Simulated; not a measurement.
# Ga4Cl4Sc4, PBE: a self-consistent calculation at fixed positions

Program: an electronic-structure code (development build), plane waves with its own PAW datasets. The cell is a known structure type with other elements put in, at an estimated volume. It was generated, and needn't be a real material.

## Input

Lengths are in Å, energies in eV and positions fractional. Keys for the starting density, mixing and convergence are left out.

```yaml
crystal:
  lattice:
    - [5.532827, 0.0, 0.0]
    - [0.0, 13.677012, 0.0]
    - [0.0, 0.0, 3.859364]
  atoms:
    - { symbol: Ga, position: [0.0208, 0.3135, 0.0] }
    - { symbol: Ga, position: [0.9792, 0.6865, 0.0] }
    - { symbol: Ga, position: [0.5208, 0.1865, 0.5] }
    - { symbol: Ga, position: [0.4792, 0.8135, 0.5] }
    - { symbol: Cl, position: [0.2636, 0.428, 0.0] }
    - { symbol: Cl, position: [0.7364, 0.572, 0.0] }
    - { symbol: Cl, position: [0.7636, 0.072, 0.5] }
    - { symbol: Cl, position: [0.2364, 0.928, 0.5] }
    - { symbol: Sc, position: [0.245, 0.1563, 0.0] }
    - { symbol: Sc, position: [0.755, 0.8437, 0.0] }
    - { symbol: Sc, position: [0.745, 0.3437, 0.5] }
    - { symbol: Sc, position: [0.255, 0.6563, 0.5] }
kpoints:
  mp_grid: { grid: [3, 2, 5], shift: [0.0, 0.5, 0.5] }
magnetization:
  spin_polarized: false
scf:
  occupations: { method: fermi_dirac }
  lower_state_search: "off"
hamiltonian:
  pseudopotentials: { kind: paw }
  xc: pbe
basis:
  ecutwfc: 420
```

## Result

- Free energy: -27991.3739 eV per cell, -2332.6145 eV per atom (its zero depends on the PAW datasets)
- Energy extrapolated to zero smearing: -27991.2087 eV per cell
- Valence electrons: 124
- k-points at the start of the run: 6
- Spin: not polarised

Electrons near each atom are the smooth valence density's integral over a sphere (radii in Å: Ga 1.40, Cl 1.28, Sc 1.40). The spheres may overlap, only waves up to 11 Å⁻¹ are summed, and the values aren't ionic charges.

| Atom | Electrons |
|---|---|
| Ga 1 | 12.65 |
| Ga 2 | 12.65 |
| Ga 3 | 12.65 |
| Ga 4 | 12.65 |
| Cl 5 | 6.32 |
| Cl 6 | 6.32 |
| Cl 7 | 6.32 |
| Cl 8 | 6.32 |
| Sc 9 | 9.62 |
| Sc 10 | 9.62 |
| Sc 11 | 9.62 |
| Sc 12 | 9.62 |

Long-wave Fourier components of the smooth valence density, as its integral over the cell times exp(-iG·r), in electrons:

| h k l | d, Å | Re | Im |
|---|---|---|---|
| 0 2 0 | 6.838 | -33.4 | 0.00 |
| 1 1 0 | 5.129 | -15.2 | 0.00 |
| 1 -1 0 | 5.129 | -15.2 | 0.00 |
| 1 2 0 | 4.301 | -10.1 | 0.00 |
| 1 -2 0 | 4.301 | 10.1 | 0.00 |
| 0 1 1 | 3.714 | -15.9 | 0.00 |
| 0 1 -1 | 3.714 | -15.9 | 0.00 |
| 1 3 0 | 3.518 | 36.0 | 0.00 |
| 1 -3 0 | 3.518 | 36.0 | 0.00 |
| 0 4 0 | 3.419 | -23.9 | 0.00 |
| 1 0 1 | 3.165 | 36.6 | 0.00 |
| 1 0 -1 | 3.165 | 36.6 | 0.00 |
| 1 1 1 | 3.084 | -31.8 | 0.00 |
| 1 1 -1 | 3.084 | -31.8 | 0.00 |

This state isn't known to be the ground state.
